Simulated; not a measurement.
# Ge2AgCuLa2, r2SCAN +U: a self-consistent calculation at fixed positions

Program: an electronic-structure code (development build), plane waves with its own PAW datasets. The cell is a crystal's, with a point defect. It was generated, and needn't be a real material.

## Input

Lengths are in Å, energies in eV and positions fractional. Keys for the starting density, mixing and convergence are left out.

```yaml
crystal:
  lattice:
    - [2.285776, 3.957661, 0.006054]
    - [-2.279335, 3.953942, 0.003119]
    - [0.005084, 0.009174, 7.917013]
  atoms:
    - { symbol: Ge, position: [0.292587, 0.340826, 0.459535] }
    - { symbol: Ge, position: [0.602783, 0.679294, 0.985339] }
    - { symbol: Ag, position: [0.344772, 0.387237, 0.99343] }
    - { symbol: Cu, position: [0.712418, 0.704941, 0.505014] }
    - { symbol: La, position: [0.021481, 0.984345, 0.256534] }
    - { symbol: La, position: [0.96446, 0.028172, 0.742149] }
kpoints:
  mp_grid: { grid: [5, 5, 3], shift: [0.0, 0.5, 0.0] }
magnetization:
  spin_polarized: false
scf:
  occupations: { method: cold, width: 0.0143 }
  lower_state_search: "off"
hamiltonian:
  pseudopotentials: { kind: paw }
  xc: r2scan
  hubbard:
    projectors: all-electron-ortho-atomic
    sites: [{ species: Cu, l: d, u: 6.78, j: 0.4 }]
basis:
  ecutwfc: 500
```

## Result

- Free energy: -35372.4840 eV per cell, -5895.4140 eV per atom (its zero depends on the PAW datasets)
- Energy extrapolated to zero smearing: -35372.4840 eV per cell
- Valence electrons: 88
- k-points at the start of the run: 38
- Spin: not polarised

Electrons near each atom are the smooth valence density's integral over a sphere (radii in Å: Ge 1.40, Ag 1.40, Cu 1.40, La 1.40). The spheres may overlap, only waves up to 11 Å⁻¹ are summed, and the values aren't ionic charges.

| Atom | Electrons |
|---|---|
| Ge 1 | 13.05 |
| Ge 2 | 13.23 |
| Ag 3 | 18.35 |
| Cu 4 | 18.56 |
| La 5 | 8.17 |
| La 6 | 8.11 |

Eigenvalues of the Hubbard occupation matrices (for one spin):

- Cu 4 3d: 0.97 0.98 0.99 0.99 0.99

Long-wave Fourier components of the smooth valence density, as its integral over the cell times exp(-iG·r), in electrons:

| h k l | d, Å | Re | Im |
|---|---|---|---|
| 0 0 1 | 7.917 | -0.89 | -0.81 |
| 0 0 2 | 3.958 | 40.1 | 7.65 |
| 1 0 0 | 3.957 | -12.6 | -0.12 |
| 1 1 0 | 3.956 | -13.9 | 4.11 |
| 0 1 0 | 3.951 | -15.2 | 6.17 |
| 1 0 1 | 3.543 | -15.4 | -11.1 |
| 1 1 1 | 3.542 | 18.5 | 4.71 |
| 1 0 -1 | 3.536 | -5.37 | -9.87 |
| 0 1 1 | 3.535 | -7.60 | -5.47 |
| 1 1 -1 | 3.535 | 14.1 | 2.53 |
| 0 1 -1 | 3.535 | -3.82 | -6.23 |
| 1 0 2 | 2.802 | -21.1 | -1.70 |
| 1 1 2 | 2.801 | -30.9 | -0.87 |
| 0 1 2 | 2.797 | -24.4 | 3.76 |

This state isn't known to be the ground state.
